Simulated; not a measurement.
# Rb2F5V2, PBE +U: a self-consistent calculation at fixed positions

Program: an electronic-structure code (development build), plane waves with its own PAW datasets. The cell is a crystal's, with a point defect. It was generated, and needn't be a real material.

## Input

Lengths are in Å, energies in eV and positions fractional. Keys for the starting density, mixing and convergence are left out.

```yaml
crystal:
  lattice:
    - [4.184709, 0.031699, -4.045405]
    - [0.000559, 4.220171, -0.03114]
    - [4.188869, -0.030581, 4.049565]
  atoms:
    - { symbol: Rb, position: [0.019007, 0.922412, 0.967109] }
    - { symbol: Rb, position: [0.489646, 0.033524, 0.465963] }
    - { symbol: F, position: [0.246046, 0.59114, 0.256154] }
    - { symbol: F, position: [0.746197, 0.446973, 0.722624] }
    - { symbol: F, position: [0.276756, 0.474837, 0.749421] }
    - { symbol: F, position: [0.789756, 0.445915, 0.21991] }
    - { symbol: F, position: [0.508136, 0.007165, 0.005821] }
    - { symbol: V, position: [0.941403, 0.504176, 0.521361], spin: 2.0 }
    - { symbol: V, position: [0.520204, 0.499665, 0.030567], spin: 2.0 }
kpoints:
  mp_grid: { grid: [3, 4, 3], shift: [0.5, 0.0, 0.5] }
magnetization:
  spin_polarized: true
scf:
  occupations: { method: fermi_dirac }
hamiltonian:
  pseudopotentials: { kind: paw }
  xc: pbe
  hubbard:
    projectors: atomic
    sites: [{ species: V, l: d, u: 3.62, j: 0.7 }]
total_charge: -2
basis:
  ecutwfc: 420
```

## Result

- Free energy: -16381.9076 eV per cell, -1820.2120 eV per atom (its zero depends on the PAW datasets)
- Energy extrapolated to zero smearing: -16381.8683 eV per cell
- Valence electrons: 81
- k-points at the start of the run: 19
- Spin: collinear
- Total spin moment of the cell: about 7.1 μB

Electrons near each atom are the smooth valence density's integral over a sphere (radii in Å: Rb 1.40, F 0.96, V 1.40). The spheres may overlap, only waves up to 11 Å⁻¹ are summed, and the values aren't ionic charges. The spin moments are the program's own, from other spheres that don't overlap.

| Atom | Electrons | Spin moment, μB |
|---|---|---|
| Rb 1 | 7.61 | 0.01 |
| Rb 2 | 7.62 | 0.02 |
| F 3 | 6.77 | 0.03 |
| F 4 | 6.96 | 0.06 |
| F 5 | 6.74 | 0.02 |
| F 6 | 6.81 | 0.04 |
| F 7 | 6.77 | 0.03 |
| V 8 | 13.38 | 1.82 |
| V 9 | 12.59 | 2.41 |

Long-wave Fourier components of the smooth valence density, as its integral over the cell times exp(-iG·r), in electrons:

| h k l | d, Å | Re | Im |
|---|---|---|---|
| 0 0 1 | 5.823 | 6.02 | -0.94 |
| 1 0 0 | 5.817 | -6.53 | 4.43 |
| 0 1 0 | 4.220 | -26.1 | -0.18 |
| 1 0 1 | 4.187 | -14.7 | 0.91 |
| 1 0 -1 | 4.047 | -13.7 | -4.94 |
| 0 1 -1 | 3.434 | 2.00 | 3.22 |
| 1 1 0 | 3.434 | 0.28 | -1.54 |
| 0 1 1 | 3.400 | 8.60 | 1.83 |
| 1 -1 0 | 3.398 | -11.9 | -8.69 |
| 1 1 1 | 2.973 | 16.8 | 0.55 |
| 1 -1 1 | 2.972 | 17.7 | 6.08 |
| 1 1 -1 | 2.943 | 18.8 | 4.95 |
| 0 0 2 | 2.911 | 7.74 | -6.01 |
| 2 0 0 | 2.908 | 6.89 | 6.45 |

This state isn't known to be the ground state.
